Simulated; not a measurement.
# PrF3, r2SCAN: a self-consistent calculation at fixed positions

Program: an electronic-structure code (development build), plane waves with its own PAW datasets. The cell is a known structure type with other elements put in, at an estimated volume. It was generated, and needn't be a real material.

## Input

Lengths are in Å, energies in eV and positions fractional. Keys for the starting density, mixing and convergence are left out.

```yaml
crystal:
  lattice:
    - [-1.832469, 2.959681, 3.119339]
    - [3.664938, 0.0, 0.0]
    - [1.832469, 2.959681, -3.119339]
  atoms:
    - { symbol: Pr, position: [0.5139, 0.5139, 0.4861] }
    - { symbol: F, position: [0.0221, 0.0221, 0.9779] }
    - { symbol: F, position: [0.1024, 0.8721, 0.3582] }
    - { symbol: F, position: [0.6418, 0.8721, 0.8976] }
kpoints:
  mp_grid: { grid: [4, 6, 4], shift: [0.5, 0.0, 0.5] }
magnetization:
  spin_polarized: false
scf:
  occupations: { method: fermi_dirac }
  lower_state_search: standard
hamiltonian:
  pseudopotentials: { kind: paw }
  xc: r2scan
basis:
  ecutwfc: 500
```

## Result

- Free energy: -9375.4745 eV per cell, -2343.8686 eV per atom (its zero depends on the PAW datasets)
- Energy extrapolated to zero smearing: -9375.2737 eV per cell
- Valence electrons: 34
- k-points at the start of the run: 32
- Spin: not polarised

Electrons near each atom are the smooth valence density's integral over a sphere (radii in Å: Pr 1.40, F 0.96). The spheres may overlap, only waves up to 11 Å⁻¹ are summed, and the values aren't ionic charges.

| Atom | Electrons |
|---|---|
| Pr 1 | 10.21 |
| F 2 | 6.76 |
| F 3 | 6.75 |
| F 4 | 6.75 |

Long-wave Fourier components of the smooth valence density, as its integral over the cell times exp(-iG·r), in electrons:

| h k l | d, Å | Re | Im |
|---|---|---|---|
| 0 0 1 | 4.294 | -0.74 | -0.78 |
| 1 0 0 | 4.294 | -0.74 | 0.78 |
| 0 1 0 | 3.160 | 7.40 | 7.92 |
| 1 -1 -1 | 3.160 | 7.40 | 7.92 |
| 1 0 -1 | 3.119 | 10.8 | 8.53 |
| 0 1 1 | 3.116 | 12.8 | 0.00 |
| 1 -1 0 | 3.116 | 12.8 | 0.00 |
| 1 0 1 | 2.960 | 0.51 | 0.00 |
| 0 1 -1 | 2.204 | 7.36 | -0.82 |
| 1 1 0 | 2.204 | 7.36 | -0.82 |
| 1 -1 -2 | 2.204 | 7.36 | -0.82 |
| 2 -1 -1 | 2.204 | 7.36 | -0.82 |
| 0 1 2 | 2.160 | -4.70 | 6.39 |
| 1 1 1 | 2.160 | -4.70 | -6.39 |

This state isn't known to be the ground state.
